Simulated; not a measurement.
# LuAs3, PBE with spin-orbit coupling: a self-consistent calculation at fixed positions

Program: an electronic-structure code (development build), plane waves with its own PAW datasets. The cell is a known structure type with other elements put in, at an estimated volume, with no exact symmetry. It was generated, and needn't be a real material.

## Input

Lengths are in Å, energies in eV and positions fractional. Keys for the starting density, mixing and convergence are left out.

```yaml
crystal:
  lattice:
    - [4.40856651, 0.00983718, -0.01385602]
    - [0.00983718, 4.38366827, -0.00597376]
    - [-0.01385602, -0.00597376, 4.3991734]
  atoms:
    - { symbol: Lu, position: [0.008441, 0.980366, 0.97241] }
    - { symbol: As, position: [0.00429, 0.491711, 0.497137] }
    - { symbol: As, position: [0.516651, 0.036732, 0.522508] }
    - { symbol: As, position: [0.502517, 0.50743, 0.98033] }
kpoints:
  mp_grid: { grid: [4, 4, 4], shift: [0.0, 0.0, 0.5] }
magnetization:
  noncollinear: true
  spin_orbit: true
scf:
  occupations: { method: fermi_dirac }
hamiltonian:
  pseudopotentials: { kind: paw_fr }
  xc: pbe
basis:
  ecutwfc: 420
```

## Result

- Free energy: -29319.7561 eV per cell, -7329.9390 eV per atom (its zero depends on the PAW datasets)
- Energy extrapolated to zero smearing: -29319.7276 eV per cell
- Valence electrons: 70
- k-points at the start of the run: 32
- Spin: spinor wavefunctions, with every site's spin moment under 0.01 μB

Electrons near each atom are the smooth valence density's integral over a sphere (radii in Å: Lu 1.40, As 1.40). The spheres may overlap, only waves up to 11 Å⁻¹ are summed, and the values aren't ionic charges.

| Atom | Electrons |
|---|---|
| Lu 1 | 22.81 |
| As 2 | 13.89 |
| As 3 | 13.88 |
| As 4 | 13.91 |

Long-wave Fourier components of the smooth valence density, as its integral over the cell times exp(-iG·r), in electrons:

| h k l | d, Å | Re | Im |
|---|---|---|---|
| 1 0 0 | 4.409 | 8.24 | 0.06 |
| 0 0 1 | 4.399 | 7.96 | 6.54 |
| 0 1 0 | 4.384 | 7.74 | -0.31 |
| 1 0 -1 | 3.124 | 6.83 | -1.70 |
| 1 1 0 | 3.115 | 7.68 | 3.72 |
| 0 1 -1 | 3.109 | 7.33 | 2.10 |
| 1 0 1 | 3.104 | 6.77 | -1.36 |
| 1 -1 0 | 3.102 | 6.99 | -3.22 |
| 0 1 1 | 3.101 | 7.07 | 8.81 |
| 1 1 -1 | 2.550 | 41.7 | -4.88 |
| 1 -1 -1 | 2.538 | 40.6 | -4.63 |
| 1 1 1 | 2.535 | 40.4 | 0.59 |
| 1 -1 1 | 2.532 | 41.7 | 0.63 |
| 2 0 0 | 2.204 | 37.0 | -3.75 |

This state isn't known to be the ground state.
